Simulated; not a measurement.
# S2IRb3, r2SCAN: a self-consistent calculation at fixed positions

Program: an electronic-structure code (development build), plane waves with its own PAW datasets. The cell is a crystal's, with a point defect. It was generated, and needn't be a real material.

## Input

Lengths are in Å, energies in eV and positions fractional. Keys for the starting density, mixing and convergence are left out.

```yaml
crystal:
  lattice:
    - [6.369505, -0.038535, 0.050288]
    - [-3.218125, 5.377067, 0.093706]
    - [0.067999, 0.185568, 7.98771]
  atoms:
    - { symbol: S, position: [0.388858, 0.702459, 0.246951] }
    - { symbol: S, position: [0.673602, 0.376299, 0.752289] }
    - { symbol: I, position: [0.991201, 0.019625, 0.984669] }
    - { symbol: Rb, position: [0.992964, 0.008255, 0.489149] }
    - { symbol: Rb, position: [0.673975, 0.324772, 0.273657] }
    - { symbol: Rb, position: [0.330408, 0.644903, 0.730145] }
kpoints:
  mp_grid: { grid: [4, 4, 3], shift: [0.0, 0.5, 0.5] }
magnetization:
  spin_polarized: false
scf:
  occupations: { method: fermi_dirac }
  lower_state_search: "off"
hamiltonian:
  pseudopotentials: { kind: paw }
  xc: r2scan
basis:
  ecutwfc: 500
```

## Result

- Free energy: -19177.3913 eV per cell, -3196.2319 eV per atom (its zero depends on the PAW datasets)
- Energy extrapolated to zero smearing: -19177.2059 eV per cell
- Valence electrons: 56
- k-points at the start of the run: 24
- Spin: not polarised

Electrons near each atom are the smooth valence density's integral over a sphere (radii in Å: S 1.32, I 1.40, Rb 1.40). The spheres may overlap, only waves up to 11 Å⁻¹ are summed, and the values aren't ionic charges.

| Atom | Electrons |
|---|---|
| S 1 | 5.01 |
| S 2 | 4.99 |
| I 3 | 15.00 |
| Rb 4 | 7.43 |
| Rb 5 | 7.44 |
| Rb 6 | 7.44 |

Long-wave Fourier components of the smooth valence density, as its integral over the cell times exp(-iG·r), in electrons:

| h k l | d, Å | Re | Im |
|---|---|---|---|
| 0 0 1 | 7.981 | 6.14 | 1.01 |
| 1 -1 0 | 5.505 | 10.9 | 3.76 |
| 1 0 0 | 5.443 | 8.57 | 2.37 |
| 0 1 0 | 5.353 | 8.71 | -1.52 |
| 1 0 1 | 4.577 | 11.9 | 2.36 |
| 1 -1 -1 | 4.550 | 10.2 | -0.59 |
| 0 1 1 | 4.543 | 5.25 | -3.07 |
| 1 -1 1 | 4.513 | 5.39 | 4.21 |
| 1 0 -1 | 4.420 | 4.10 | -1.76 |
| 0 1 -1 | 4.355 | 10.6 | 0.80 |
| 0 0 2 | 3.990 | -0.81 | 3.34 |
| 1 0 2 | 3.277 | 20.5 | 2.69 |
| 0 1 2 | 3.272 | 25.3 | 0.89 |
| 1 -1 -2 | 3.244 | 19.4 | -0.47 |

This state isn't known to be the ground state.
